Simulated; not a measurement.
# LaTeAl2Ru2, r2SCAN: a self-consistent calculation at fixed positions

Program: an electronic-structure code (development build), plane waves with its own PAW datasets. The cell is a known structure type with other elements put in, at an estimated volume. It was generated, and needn't be a real material.

## Input

Lengths are in Å, energies in eV and positions fractional. Keys for the starting density, mixing and convergence are left out.

```yaml
crystal:
  lattice:
    - [4.550564, 0.0, 0.0]
    - [0.0, 4.550564, 0.0]
    - [0.0, 0.0, 6.11854]
  atoms:
    - { symbol: La, position: [0.0, 0.0, 0.5] }
    - { symbol: Te, position: [0.0, 0.0, 0.0] }
    - { symbol: Al, position: [0.5, 0.5, 0.2537] }
    - { symbol: Al, position: [0.5, 0.5, 0.7463] }
    - { symbol: Ru, position: [0.0, 0.5, 0.0] }
    - { symbol: Ru, position: [0.5, 0.0, 0.0] }
kpoints:
  mp_grid: { grid: [4, 4, 3], shift: [0.0, 0.0, 0.0] }
magnetization:
  spin_polarized: false
scf:
  occupations: { method: gaussian, width: 0.1829 }
  lower_state_search: "off"
hamiltonian:
  pseudopotentials: { kind: paw }
  xc: r2scan
basis:
  ecutwfc: 500
```

## Result

- Free energy: -26120.3372 eV per cell, -4353.3895 eV per atom (its zero depends on the PAW datasets)
- Energy extrapolated to zero smearing: -26120.2830 eV per cell
- Valence electrons: 65
- k-points at the start of the run: 12
- Spin: not polarised

Electrons near each atom are the smooth valence density's integral over a sphere (radii in Å: La 1.40, Te 1.40, Al 1.40, Ru 1.40). The spheres may overlap, only waves up to 11 Å⁻¹ are summed, and the values aren't ionic charges.

| Atom | Electrons |
|---|---|
| La 1 | 8.16 |
| Te 2 | 15.22 |
| Al 3 | 1.95 |
| Al 4 | 1.95 |
| Ru 5 | 15.68 |
| Ru 6 | 15.68 |

Long-wave Fourier components of the smooth valence density, as its integral over the cell times exp(-iG·r), in electrons:

| h k l | d, Å | Re | Im |
|---|---|---|---|
| 0 0 1 | 6.119 | 33.5 | 0.00 |
| 0 1 0 | 4.551 | 16.1 | 0.00 |
| 1 0 0 | 4.551 | 16.1 | 0.00 |
| 0 1 1 | 3.651 | 5.64 | 0.00 |
| 0 1 -1 | 3.651 | 5.64 | 0.00 |
| 1 0 1 | 3.651 | 5.64 | 0.00 |
| 1 0 -1 | 3.651 | 5.64 | 0.00 |
| 1 1 0 | 3.218 | -5.23 | 0.00 |
| 1 -1 0 | 3.218 | -5.23 | 0.00 |
| 0 0 2 | 3.059 | 32.1 | 0.00 |
| 1 1 1 | 2.848 | -13.2 | 0.00 |
| 1 1 -1 | 2.848 | -13.2 | 0.00 |
| 1 -1 1 | 2.848 | -13.2 | 0.00 |
| 1 -1 -1 | 2.848 | -13.2 | 0.00 |

This state isn't known to be the ground state.
